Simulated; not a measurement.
# O8Fe4Mn2, PBE +U: a self-consistent calculation at fixed positions

Program: an electronic-structure code (development build), plane waves with its own PAW datasets. The cell matches entry 1528316 of the Crystallography Open Database, at 1.004 times its volume per atom.

## Input

Lengths are in Å, energies in eV and positions fractional. Keys for the starting density, mixing and convergence are left out.

```yaml
crystal:
  lattice:
    - [0.0, 4.25415396, 4.25415396]
    - [4.25415396, 0.0, 4.25415396]
    - [4.25415396, 4.25415396, 0.0]
  atoms:
    - { symbol: O, position: [0.2639, 0.2639, 0.2639] }
    - { symbol: O, position: [0.2917, 0.7361, 0.7361] }
    - { symbol: O, position: [0.2639, 0.2639, 0.7083] }
    - { symbol: O, position: [0.7361, 0.2917, 0.7361] }
    - { symbol: O, position: [0.7083, 0.2639, 0.2639] }
    - { symbol: O, position: [0.7361, 0.7361, 0.7361] }
    - { symbol: O, position: [0.2639, 0.7083, 0.2639] }
    - { symbol: O, position: [0.7361, 0.7361, 0.2917] }
    - { symbol: Fe, position: [0.5, 0.5, 0.5] }
    - { symbol: Fe, position: [0.0, 0.5, 0.5] }
    - { symbol: Fe, position: [0.5, 0.5, 0.0] }
    - { symbol: Fe, position: [0.5, 0.0, 0.5] }
    - { symbol: Mn, position: [0.125, 0.125, 0.125] }
    - { symbol: Mn, position: [0.875, 0.875, 0.875] }
kpoints:
  mp_grid: { grid: [4, 4, 4], shift: [0.0, 0.0, 0.0] }
magnetization:
  spin_polarized: true
scf:
  occupations: { method: fermi_dirac, width: 0.08 }
hamiltonian:
  pseudopotentials: { kind: paw }
  xc: pbe
  hubbard:
    projectors: all-electron-ortho-atomic
    sites:
      - { species: Fe, l: d, u_eff: 1.22 }
      - { species: Mn, l: d, u_eff: 2.6 }
basis:
  ecutwfc: 420
```

## Result

- Free energy: -30253.6441 eV per cell, -2160.9746 eV per atom (its zero depends on the PAW datasets)
- Energy extrapolated to zero smearing: -30253.6284 eV per cell
- Valence electrons: 142
- k-points at the start of the run: 36 (the crystal's symmetry wasn't imposed)
- Spin: collinear
- Total spin moment of the cell: about 9.9 μB

Electrons near each atom are the smooth valence density's integral over a sphere (radii in Å: O 0.95, Fe 1.40, Mn 1.40). The spheres may overlap, only waves up to 11 Å⁻¹ are summed, and the values aren't ionic charges. The spin moments are the program's own, from other spheres that don't overlap.

| Atom | Electrons | Spin moment, μB |
|---|---|---|
| O 1 | 5.74 | 0.29 |
| O 2 | 5.74 | 0.29 |
| O 3 | 5.74 | 0.29 |
| O 4 | 5.74 | 0.29 |
| O 5 | 5.74 | 0.29 |
| O 6 | 5.74 | 0.29 |
| O 7 | 5.74 | 0.29 |
| O 8 | 5.74 | 0.29 |
| Fe 9 | 15.90 | 3.80 |
| Fe 10 | 15.90 | 3.80 |
| Fe 11 | 15.90 | 3.80 |
| Fe 12 | 15.90 | 3.80 |
| Mn 13 | 14.30 | -3.89 |
| Mn 14 | 14.30 | -3.89 |

Long-wave Fourier components of the smooth valence density, as its integral over the cell times exp(-iG·r), in electrons:

| h k l | d, Å | Re | Im |
|---|---|---|---|
| 0 0 1 | 4.912 | -15.0 | 0.00 |
| 0 1 0 | 4.912 | -15.0 | 0.00 |
| 1 0 0 | 4.912 | -15.0 | 0.00 |
| 1 1 1 | 4.912 | 15.0 | 0.00 |
| 0 1 -1 | 3.008 | 21.7 | 0.00 |
| 1 0 -1 | 3.008 | 21.7 | 0.00 |
| 1 1 2 | 3.008 | -21.7 | 0.00 |
| 1 2 1 | 3.008 | -21.7 | 0.00 |
| 1 -1 0 | 3.008 | 21.7 | 0.00 |
| 2 1 1 | 3.008 | -21.7 | 0.00 |
| 0 1 2 | 2.565 | -32.1 | 0.00 |
| 0 2 1 | 2.565 | -32.1 | 0.00 |
| 1 0 2 | 2.565 | -32.1 | 0.00 |
| 1 1 -1 | 2.565 | 32.1 | 0.00 |

This state isn't known to be the ground state.
